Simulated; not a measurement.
# Ir5Ce, PBE: a self-consistent calculation at fixed positions

Program: an electronic-structure code (development build), plane waves with its own PAW datasets. The cell matches entry 1524079 of the Crystallography Open Database, at 0.984 times its volume per atom.

## Input

Lengths are in Å, energies in eV and positions fractional. Keys for the starting density, mixing and convergence are left out.

```yaml
crystal:
  lattice:
    - [5.253479, 0.0, 0.0]
    - [-2.62674, 4.54965, 0.0]
    - [0.0, 0.0, 4.30463]
  atoms:
    - { symbol: Ir, position: [0.3333, 0.6667, 0.0] }
    - { symbol: Ir, position: [0.6666, 0.3333, 0.0] }
    - { symbol: Ce, position: [0.0, 0.0, 0.0] }
    - { symbol: Ir, position: [0.5, 0.0, 0.5] }
    - { symbol: Ir, position: [0.5, 0.5, 0.5] }
    - { symbol: Ir, position: [0.0, 0.5, 0.5] }
kpoints:
  mp_grid: { grid: [4, 4, 4], shift: [0.0, 0.0, 0.0] }
magnetization:
  spin_polarized: false
scf:
  occupations: { method: fermi_dirac }
  lower_state_search: "off"
hamiltonian:
  pseudopotentials: { kind: paw }
  xc: pbe
basis:
  ecutwfc: 420
```

## Result

- Free energy: -66254.2495 eV per cell, -11042.3749 eV per atom (its zero depends on the PAW datasets)
- Energy extrapolated to zero smearing: -66254.1400 eV per cell
- Valence electrons: 97
- k-points at the start of the run: 21
- Spin: not polarised

Electrons near each atom are the smooth valence density's integral over a sphere (radii in Å: Ir 1.40, Ce 1.40). The spheres may overlap, only waves up to 11 Å⁻¹ are summed, and the values aren't ionic charges.

| Atom | Electrons |
|---|---|
| Ir 1 | 16.21 |
| Ir 2 | 16.21 |
| Ce 3 | 9.36 |
| Ir 4 | 16.25 |
| Ir 5 | 16.25 |
| Ir 6 | 16.25 |

Long-wave Fourier components of the smooth valence density, as its integral over the cell times exp(-iG·r), in electrons:

| h k l | d, Å | Re | Im |
|---|---|---|---|
| 0 1 0 | 4.550 | -18.9 | 0.00 |
| 1 0 0 | 4.550 | -18.9 | 0.00 |
| 1 -1 0 | 4.550 | -18.9 | 0.00 |
| 0 0 1 | 4.305 | -5.55 | 0.00 |
| 0 1 1 | 3.127 | 4.82 | 0.00 |
| 0 1 -1 | 3.127 | 4.82 | 0.00 |
| 1 0 1 | 3.127 | 4.82 | 0.00 |
| 1 0 -1 | 3.127 | 4.82 | 0.00 |
| 1 -1 1 | 3.127 | 4.82 | 0.00 |
| 1 -1 -1 | 3.127 | 4.82 | 0.00 |
| 1 1 0 | 2.627 | 11.8 | 0.01 |
| 1 -2 0 | 2.627 | 11.8 | 0.01 |
| 2 -1 0 | 2.627 | 11.8 | 0.01 |
| 0 2 0 | 2.275 | 16.3 | 0.00 |

This state isn't known to be the ground state.
